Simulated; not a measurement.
# Ga2CdS4, r2SCAN: a self-consistent calculation at fixed positions

Program: an electronic-structure code (development build), plane waves with its own PAW datasets. The cell is a slab in vacuum. It was generated, and needn't be a real material.

## Input

Lengths are in Å, energies in eV and positions fractional. Keys for the starting density, mixing and convergence are left out.

```yaml
crystal:
  lattice:
    - [5.620536, 0.0, 0.0]
    - [-2.792383, 5.815856, 0.0]
    - [0.0, 0.0, 21.17781835]
  atoms:
    - { symbol: Ga, position: [0.71261, 0.401593, 0.57421925] }
    - { symbol: Ga, position: [0.78848, 0.5569, 0.40136334] }
    - { symbol: Cd, position: [0.065592, 0.125514, 0.4622526] }
    - { symbol: S, position: [0.314624, 0.08637, 0.54747179] }
    - { symbol: S, position: [0.617441, 0.722685, 0.59863666] }
    - { symbol: S, position: [0.645166, 0.820051, 0.42110257] }
    - { symbol: S, position: [0.999518, 0.500127, 0.49336621] }
kpoints:
  mp_grid: { grid: [4, 3, 1], shift: [0.5, 0.5, 0.0] }
magnetization:
  spin_polarized: false
scf:
  occupations: { method: fermi_dirac }
  lower_state_search: "off"
hamiltonian:
  pseudopotentials: { kind: paw }
  xc: r2scan
efield:
  axis: 3
  dipole_correction: true
  amplitude: -0.174
basis:
  ecutwfc: 500
```

## Result

- Free energy: -19470.6093 eV per cell, -2781.5156 eV per atom (its zero depends on the PAW datasets)
- Energy extrapolated to zero smearing: -19470.4883 eV per cell
- Valence electrons: 70
- k-points at the start of the run: 6
- Spin: not polarised

Electrons near each atom are the smooth valence density's integral over a sphere (radii in Å: Ga 1.40, Cd 1.40, S 1.32). The spheres may overlap, only waves up to 11 Å⁻¹ are summed, and the values aren't ionic charges.

| Atom | Electrons |
|---|---|
| Ga 1 | 11.93 |
| Ga 2 | 11.87 |
| Cd 3 | 18.69 |
| S 4 | 5.22 |
| S 5 | 4.96 |
| S 6 | 5.24 |
| S 7 | 5.29 |

Long-wave Fourier components of the smooth valence density, as the integral over the cell of the density times exp(-iG·r), in electrons:

| h k l | d, Å | Re | Im |
|---|---|---|---|
| 0 0 1 | 21.178 | -62.7 | -4.12 |
| 0 0 2 | 10.589 | 43.8 | 7.13 |
| 0 0 3 | 7.059 | -19.9 | -8.38 |
| 0 1 0 | 5.816 | -6.93 | -8.16 |
| 0 1 1 | 5.608 | 6.93 | 8.27 |
| 0 1 -1 | 5.608 | 2.22 | 10.1 |
| 0 0 4 | 5.295 | -1.07 | 7.99 |
| 0 1 2 | 5.098 | -2.38 | -8.81 |
| 0 1 -2 | 5.098 | 5.23 | -14.2 |
| 1 0 0 | 5.067 | 12.1 | 17.2 |
| 1 -1 0 | 5.055 | 14.8 | -12.5 |
| 1 0 1 | 4.928 | -11.3 | -20.9 |
| 1 0 -1 | 4.928 | -13.6 | -5.67 |
| 1 -1 1 | 4.917 | -12.1 | 5.72 |

This state isn't known to be the ground state.
